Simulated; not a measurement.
# C4B4Tb2O6CoReSr2, PBE: a self-consistent calculation at fixed positions

Program: an electronic-structure code (development build), plane waves with its own PAW datasets. The cell is a stack of two films. It was generated, and needn't be a real material.

## Input

Lengths are in Å, energies in eV and positions fractional. Keys for the starting density, mixing and convergence are left out.

```yaml
crystal:
  lattice:
    - [5.556264, 0.020874, -0.037582]
    - [-0.020874, -5.499145, -0.007019]
    - [-0.057912, 0.010815, 8.608357]
  atoms:
    - { symbol: C, position: [0.438637, 0.728034, 0.326384] }
    - { symbol: C, position: [0.962443, 0.862128, 0.326563] }
    - { symbol: C, position: [0.125203, 0.402788, 0.319736] }
    - { symbol: C, position: [0.633341, 0.199477, 0.327987] }
    - { symbol: B, position: [0.643309, 0.928267, 0.312871] }
    - { symbol: B, position: [0.14451, 0.666582, 0.314417] }
    - { symbol: B, position: [0.943877, 0.194077, 0.312589] }
    - { symbol: B, position: [0.420517, 0.43041, 0.326511] }
    - { symbol: Tb, position: [0.781271, 0.569543, 0.101211] }
    - { symbol: Tb, position: [0.307177, 0.050262, 0.106377] }
    - { symbol: O, position: [0.886769, 0.838094, 0.835415] }
    - { symbol: O, position: [0.373593, 0.878735, 0.826709] }
    - { symbol: O, position: [0.318998, 0.385837, 0.815088] }
    - { symbol: O, position: [0.836972, 0.322787, 0.824043] }
    - { symbol: Co, position: [0.562859, 0.592717, 0.823127] }
    - { symbol: Re, position: [0.109741, 0.128978, 0.829484] }
    - { symbol: Sr, position: [0.636995, 0.093358, 0.587771] }
    - { symbol: Sr, position: [0.095263, 0.608887, 0.586044] }
    - { symbol: O, position: [0.582124, 0.619114, 0.566023] }
    - { symbol: O, position: [0.097301, 0.111636, 0.578705] }
kpoints:
  mp_grid: { grid: [3, 4, 2], shift: [0.5, 0.5, 0.5] }
magnetization:
  spin_polarized: false
scf:
  occupations: { method: fermi_dirac }
  lower_state_search: "off"
hamiltonian:
  pseudopotentials: { kind: paw }
  xc: pbe
basis:
  ecutwfc: 420
```

## Result

- Free energy: -47991.0962 eV per cell, -2399.5548 eV per atom (its zero depends on the PAW datasets)
- Energy extrapolated to zero smearing: -47990.2430 eV per cell
- Valence electrons: 154
- k-points at the start of the run: 12
- Spin: not polarised

Electrons near each atom are the smooth valence density's integral over a sphere (radii in Å: C 1.06, B 1.15, Tb 1.40, O 0.95, Co 1.39, Re 1.40, Sr 1.40). The spheres may overlap, only waves up to 11 Å⁻¹ are summed, and the values aren't ionic charges.

| Atom | Electrons |
|---|---|
| C 1 | 4.05 |
| C 2 | 3.98 |
| C 3 | 4.39 |
| C 4 | 4.14 |
| B 5 | 3.63 |
| B 6 | 4.10 |
| B 7 | 3.24 |
| B 8 | 3.27 |
| Tb 9 | 16.85 |
| Tb 10 | 16.97 |
| O 11 | 5.59 |
| O 12 | 5.65 |
| O 13 | 5.80 |
| O 14 | 5.71 |
| Co 15 | 17.18 |
| Re 16 | 14.37 |
| Sr 17 | 8.17 |
| Sr 18 | 8.14 |
| O 19 | 5.47 |
| O 20 | 5.53 |

Long-wave Fourier components of the smooth valence density, as its integral over the cell times exp(-iG·r), in electrons:

| h k l | d, Å | Re | Im |
|---|---|---|---|
| 0 0 1 | 8.608 | 15.2 | 16.9 |
| 1 0 0 | 5.556 | -4.82 | -1.40 |
| 0 1 0 | 5.499 | -3.03 | 2.87 |
| 1 0 -1 | 4.697 | -4.53 | 1.56 |
| 0 1 -1 | 4.640 | -2.50 | 4.55 |
| 1 0 1 | 4.639 | -2.52 | -2.75 |
| 0 1 1 | 4.629 | 0.52 | -3.43 |
| 0 0 2 | 4.304 | -19.5 | 5.95 |
| 1 -1 0 | 3.923 | 22.0 | -13.5 |
| 1 1 0 | 3.894 | -4.84 | -35.2 |
| 1 -1 -1 | 3.580 | 29.4 | -41.7 |
| 1 1 -1 | 3.563 | -19.0 | -44.5 |
| 1 -1 1 | 3.560 | -1.93 | -4.96 |
| 1 1 1 | 3.533 | -1.95 | -13.7 |

This state isn't known to be the ground state.
